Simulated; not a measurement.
# Nb2Cl6, a composed functional: a self-consistent calculation at fixed positions

Program: an electronic-structure code (development build), plane waves with its own PAW datasets. The cell is a known structure type with other elements put in, at an estimated volume. It was generated, and needn't be a real material.

## Input

Lengths are in Å, energies in eV and positions fractional. Keys for the starting density, mixing and convergence are left out.

```yaml
crystal:
  lattice:
    - [7.153032, 0.0, 0.0]
    - [-3.576516, 6.19471, 0.0]
    - [0.0, 0.0, 4.107663]
  atoms:
    - { symbol: Nb, position: [0.3333, 0.6667, 0.25] }
    - { symbol: Nb, position: [0.6666, 0.3333, 0.75] }
    - { symbol: Cl, position: [0.375, 0.292, 0.25] }
    - { symbol: Cl, position: [0.083, 0.375, 0.75] }
    - { symbol: Cl, position: [0.708, 0.083, 0.25] }
    - { symbol: Cl, position: [0.625, 0.708, 0.75] }
    - { symbol: Cl, position: [0.917, 0.625, 0.25] }
    - { symbol: Cl, position: [0.292, 0.917, 0.75] }
kpoints:
  mp_grid: { grid: [3, 3, 5], shift: [0.0, 0.0, 0.5] }
magnetization:
  spin_polarized: false
scf:
  occupations: { method: fermi_dirac }
  lower_state_search: "off"
hamiltonian:
  pseudopotentials: { kind: paw }
  xc:
    exchange: { pbe: { weight: 1.0, kappa: 1.293, mu: 0.2163 } }
    correlation: pbesol
basis:
  ecutwfc: 420
```

## Result

- Free energy: -15637.6282 eV per cell, -1954.7035 eV per atom (its zero depends on the PAW datasets)
- Energy extrapolated to zero smearing: -15637.4340 eV per cell
- Valence electrons: 68
- k-points at the start of the run: 15
- Spin: not polarised

Electrons near each atom are the smooth valence density's integral over a sphere (radii in Å: Nb 1.40, Cl 1.28). The spheres may overlap, only waves up to 11 Å⁻¹ are summed, and the values aren't ionic charges.

| Atom | Electrons |
|---|---|
| Nb 1 | 10.81 |
| Nb 2 | 10.81 |
| Cl 3 | 6.18 |
| Cl 4 | 6.18 |
| Cl 5 | 6.18 |
| Cl 6 | 6.18 |
| Cl 7 | 6.18 |
| Cl 8 | 6.18 |

Long-wave Fourier components of the smooth valence density, as the integral over the cell of the density times exp(-iG·r), in electrons:

| h k l | d, Å | Re | Im |
|---|---|---|---|
| 0 1 0 | 6.195 | -11.9 | 0.00 |
| 1 0 0 | 6.195 | -11.9 | 0.00 |
| 1 -1 0 | 6.195 | -11.9 | 0.00 |
| 1 1 0 | 3.576 | 5.42 | 0.01 |
| 1 -2 0 | 3.576 | 5.42 | 0.01 |
| 2 -1 0 | 3.576 | 5.42 | 0.01 |
| 0 1 1 | 3.423 | 6.87 | 0.00 |
| 0 1 -1 | 3.423 | -6.87 | 0.00 |
| 1 0 1 | 3.423 | -6.87 | 0.00 |
| 1 0 -1 | 3.423 | 6.87 | 0.00 |
| 1 -1 1 | 3.423 | 6.87 | 0.00 |
| 1 -1 -1 | 3.423 | -6.87 | 0.00 |
| 0 2 0 | 3.097 | -9.39 | 0.00 |
| 2 0 0 | 3.097 | -9.38 | 0.00 |

This state isn't known to be the ground state.
